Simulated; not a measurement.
# Rb2I6Pd, PBE: a self-consistent calculation at fixed positions

Program: an electronic-structure code (development build), plane waves with its own PAW datasets. The cell is a crystal's, with a point defect. It was generated, and needn't be a real material.

## Input

Lengths are in Å, energies in eV and positions fractional. Keys for the starting density, mixing and convergence are left out.

```yaml
crystal:
  lattice:
    - [0.002719, 5.714288, 5.599742]
    - [5.763714, -0.020391, 5.622851]
    - [5.674078, 5.647761, 0.069246]
  atoms:
    - { symbol: Rb, position: [0.780368, 0.223964, 0.268775] }
    - { symbol: I, position: [0.218023, 0.790793, 0.243616] }
    - { symbol: I, position: [0.22181, 0.759994, 0.779157] }
    - { symbol: I, position: [0.754073, 0.192576, 0.780167] }
    - { symbol: I, position: [0.249492, 0.284593, 0.715247] }
    - { symbol: I, position: [0.733818, 0.780224, 0.263786] }
    - { symbol: Pd, position: [0.014763, 0.997628, 0.02251] }
    - { symbol: Rb, position: [0.258639, 0.250455, 0.25611] }
    - { symbol: I, position: [0.771345, 0.740605, 0.747494] }
kpoints:
  mp_grid: { grid: [3, 3, 3], shift: [0.0, 0.0, 0.0] }
magnetization:
  spin_polarized: false
scf:
  occupations: { method: fermi_dirac }
  lower_state_search: "off"
hamiltonian:
  pseudopotentials: { kind: paw }
  xc: pbe
basis:
  ecutwfc: 420
```

## Result

- Free energy: -58588.7973 eV per cell, -6509.8664 eV per atom (its zero depends on the PAW datasets)
- Energy extrapolated to zero smearing: -58588.6594 eV per cell
- Valence electrons: 138
- k-points at the start of the run: 14
- Spin: not polarised

Electrons near each atom are the smooth valence density's integral over a sphere (radii in Å: Rb 1.40, I 1.40, Pd 1.40). The spheres may overlap, only waves up to 11 Å⁻¹ are summed, and the values aren't ionic charges.

| Atom | Electrons |
|---|---|
| Rb 1 | 7.49 |
| I 2 | 15.15 |
| I 3 | 15.01 |
| I 4 | 15.03 |
| I 5 | 15.03 |
| I 6 | 15.03 |
| Pd 7 | 17.34 |
| Rb 8 | 7.44 |
| I 9 | 14.96 |

Long-wave Fourier components of the smooth valence density, as its integral over the cell times exp(-iG·r), in electrons:

| h k l | d, Å | Re | Im |
|---|---|---|---|
| 0 1 0 | 6.587 | 26.3 | 16.5 |
| 1 1 1 | 6.557 | 16.0 | -3.93 |
| 1 0 0 | 6.551 | 23.7 | -1.24 |
| 0 0 1 | 6.450 | 16.3 | 12.7 |
| 0 1 1 | 5.716 | 30.2 | -4.23 |
| 1 0 1 | 5.691 | 15.4 | -0.50 |
| 1 1 0 | 5.576 | 14.9 | 9.92 |
| 1 -1 0 | 4.064 | 15.7 | 0.29 |
| 1 2 1 | 4.025 | 12.7 | 7.84 |
| 1 1 2 | 4.002 | 12.7 | -1.91 |
| 2 1 1 | 3.999 | -0.82 | -11.0 |
| 0 1 -1 | 3.966 | 3.01 | 9.67 |
| 1 0 -1 | 3.959 | 14.5 | -0.83 |
| 0 2 1 | 3.466 | 23.5 | -14.6 |

This state isn't known to be the ground state.
